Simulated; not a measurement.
# Al3P3Se2Sc2, r2SCAN: a self-consistent calculation at fixed positions

Program: an electronic-structure code (development build), plane waves with its own PAW datasets. The cell is a stack of two films. It was generated, and needn't be a real material.

## Input

Lengths are in Å, energies in eV and positions fractional. Keys for the starting density, mixing and convergence are left out.

```yaml
crystal:
  lattice:
    - [3.871668, -0.014436, 0.021503]
    - [1.948335, -3.174536, 0.049145]
    - [0.091292, -0.188223, 16.437974]
  atoms:
    - { symbol: Al, position: [0.927679, 0.981886, 0.072188] }
    - { symbol: Al, position: [0.277389, 0.290905, 0.261465] }
    - { symbol: Al, position: [0.57257, 0.648102, 0.460228] }
    - { symbol: P, position: [0.272886, 0.292475, 0.114997] }
    - { symbol: P, position: [0.584358, 0.655952, 0.314541] }
    - { symbol: P, position: [0.925912, 0.964961, 0.513407] }
    - { symbol: Se, position: [0.978545, 0.390678, 0.635894] }
    - { symbol: Se, position: [0.291286, 0.717493, 0.822276] }
    - { symbol: Sc, position: [0.642004, 0.044932, 0.728675] }
    - { symbol: Sc, position: [0.975259, 0.360414, 0.920012] }
kpoints:
  mp_grid: { grid: [6, 6, 2], shift: [0.0, 0.0, 0.5] }
magnetization:
  spin_polarized: false
scf:
  occupations: { method: gaussian, width: 0.0501 }
  lower_state_search: "off"
hamiltonian:
  pseudopotentials: { kind: paw }
  xc: r2scan
basis:
  ecutwfc: 500
```

## Result

- Free energy: -19143.7393 eV per cell, -1914.3739 eV per atom (its zero depends on the PAW datasets)
- Energy extrapolated to zero smearing: -19143.7363 eV per cell
- Valence electrons: 78
- k-points at the start of the run: 36
- Spin: not polarised

Electrons near each atom are the smooth valence density's integral over a sphere (radii in Å: Al 1.40, P 1.39, Se 1.40, Sc 1.40). The spheres may overlap, only waves up to 11 Å⁻¹ are summed, and the values aren't ionic charges.

| Atom | Electrons |
|---|---|
| Al 1 | 2.43 |
| Al 2 | 2.37 |
| Al 3 | 2.37 |
| P 4 | 4.88 |
| P 5 | 4.83 |
| P 6 | 4.68 |
| Se 7 | 15.18 |
| Se 8 | 15.37 |
| Sc 9 | 9.67 |
| Sc 10 | 9.44 |

Long-wave Fourier components of the smooth valence density, as its integral over the cell times exp(-iG·r), in electrons:

| h k l | d, Å | Re | Im |
|---|---|---|---|
| 0 0 1 | 16.434 | 0.99 | 29.8 |
| 0 0 2 | 8.217 | -12.5 | 0.40 |
| 0 0 3 | 5.478 | -0.56 | 3.38 |
| 0 0 4 | 4.108 | -10.7 | -3.03 |
| 1 1 0 | 3.314 | -2.45 | -8.60 |
| 1 0 0 | 3.292 | 10.6 | -3.47 |
| 0 0 5 | 3.287 | -2.97 | -7.65 |
| 1 1 1 | 3.263 | 7.05 | 2.46 |
| 1 1 -1 | 3.235 | 2.57 | -1.27 |
| 1 0 -1 | 3.230 | -4.84 | -15.5 |
| 1 0 1 | 3.226 | -0.38 | -1.54 |
| 0 1 0 | 3.167 | -8.40 | -2.77 |
| 0 1 1 | 3.123 | -1.13 | -0.40 |
| 1 1 2 | 3.097 | -1.46 | 10.6 |

This state isn't known to be the ground state.
